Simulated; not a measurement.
# Tl2Pd6Rb4, PBE: a self-consistent calculation at fixed positions

Program: an electronic-structure code (development build), plane waves with its own PAW datasets. The cell is a known structure type with other elements put in, then strained and with its atoms displaced. It was generated, and needn't be a real material.

## Input

Lengths are in Å, energies in eV and positions fractional. Keys for the starting density, mixing and convergence are left out.

```yaml
crystal:
  lattice:
    - [5.482295, 0.028504, -0.009896]
    - [0.033953, 6.481144, -0.024253]
    - [-0.015814, -0.032538, 8.71296]
  atoms:
    - { symbol: Tl, position: [0.253203, 0.503723, 0.571911] }
    - { symbol: Tl, position: [0.751261, 0.493658, 0.425206] }
    - { symbol: Pd, position: [0.254599, 0.213238, 0.787397] }
    - { symbol: Pd, position: [0.256145, 0.788707, 0.789476] }
    - { symbol: Pd, position: [0.748858, 0.793931, 0.213375] }
    - { symbol: Pd, position: [0.752619, 0.209714, 0.215099] }
    - { symbol: Pd, position: [0.989807, 0.999913, 0.002033] }
    - { symbol: Pd, position: [0.501602, 0.00804, 0.997123] }
    - { symbol: Rb, position: [0.248055, 0.006769, 0.380057] }
    - { symbol: Rb, position: [0.755788, 0.005202, 0.630694] }
    - { symbol: Rb, position: [0.250783, 0.505354, 0.139879] }
    - { symbol: Rb, position: [0.745856, 0.500739, 0.862288] }
kpoints:
  mp_grid: { grid: [4, 3, 2], shift: [0.0, 0.5, 0.5] }
magnetization:
  spin_polarized: false
scf:
  occupations: { method: fermi_dirac }
  lower_state_search: "off"
hamiltonian:
  pseudopotentials: { kind: paw }
  xc: pbe
basis:
  ecutwfc: 420
```

## Result

- Free energy: -77794.2693 eV per cell, -6482.8558 eV per atom (its zero depends on the PAW datasets)
- Energy extrapolated to zero smearing: -77794.1261 eV per cell
- Valence electrons: 170
- k-points at the start of the run: 12
- Spin: not polarised

Electrons near each atom are the smooth valence density's integral over a sphere (radii in Å: Tl 1.40, Pd 1.40, Rb 1.40). The spheres may overlap, only waves up to 11 Å⁻¹ are summed, and the values aren't ionic charges.

| Atom | Electrons |
|---|---|
| Tl 1 | 11.40 |
| Tl 2 | 11.41 |
| Pd 3 | 17.25 |
| Pd 4 | 17.26 |
| Pd 5 | 17.26 |
| Pd 6 | 17.30 |
| Pd 7 | 17.24 |
| Pd 8 | 17.26 |
| Rb 9 | 7.50 |
| Rb 10 | 7.50 |
| Rb 11 | 7.49 |
| Rb 12 | 7.49 |

Long-wave Fourier components of the smooth valence density, as its integral over the cell times exp(-iG·r), in electrons:

| h k l | d, Å | Re | Im |
|---|---|---|---|
| 0 0 1 | 8.713 | 27.6 | 0.08 |
| 0 1 0 | 6.481 | 26.6 | -1.41 |
| 1 0 0 | 5.482 | -0.95 | 1.17 |
| 0 1 -1 | 5.219 | 35.2 | 0.42 |
| 0 1 1 | 5.181 | 34.7 | 0.00 |
| 1 0 -1 | 4.647 | -48.9 | 2.74 |
| 1 0 1 | 4.633 | 47.9 | -0.62 |
| 0 0 2 | 4.356 | -13.8 | 1.27 |
| 1 1 0 | 4.207 | 1.10 | 2.08 |
| 1 -1 0 | 4.164 | -0.36 | 1.57 |
| 1 1 -1 | 3.800 | -6.50 | 2.30 |
| 1 1 1 | 3.777 | 5.45 | 1.29 |
| 1 -1 1 | 3.760 | 6.42 | 0.35 |
| 1 -1 -1 | 3.754 | -6.26 | 0.82 |

This state isn't known to be the ground state.
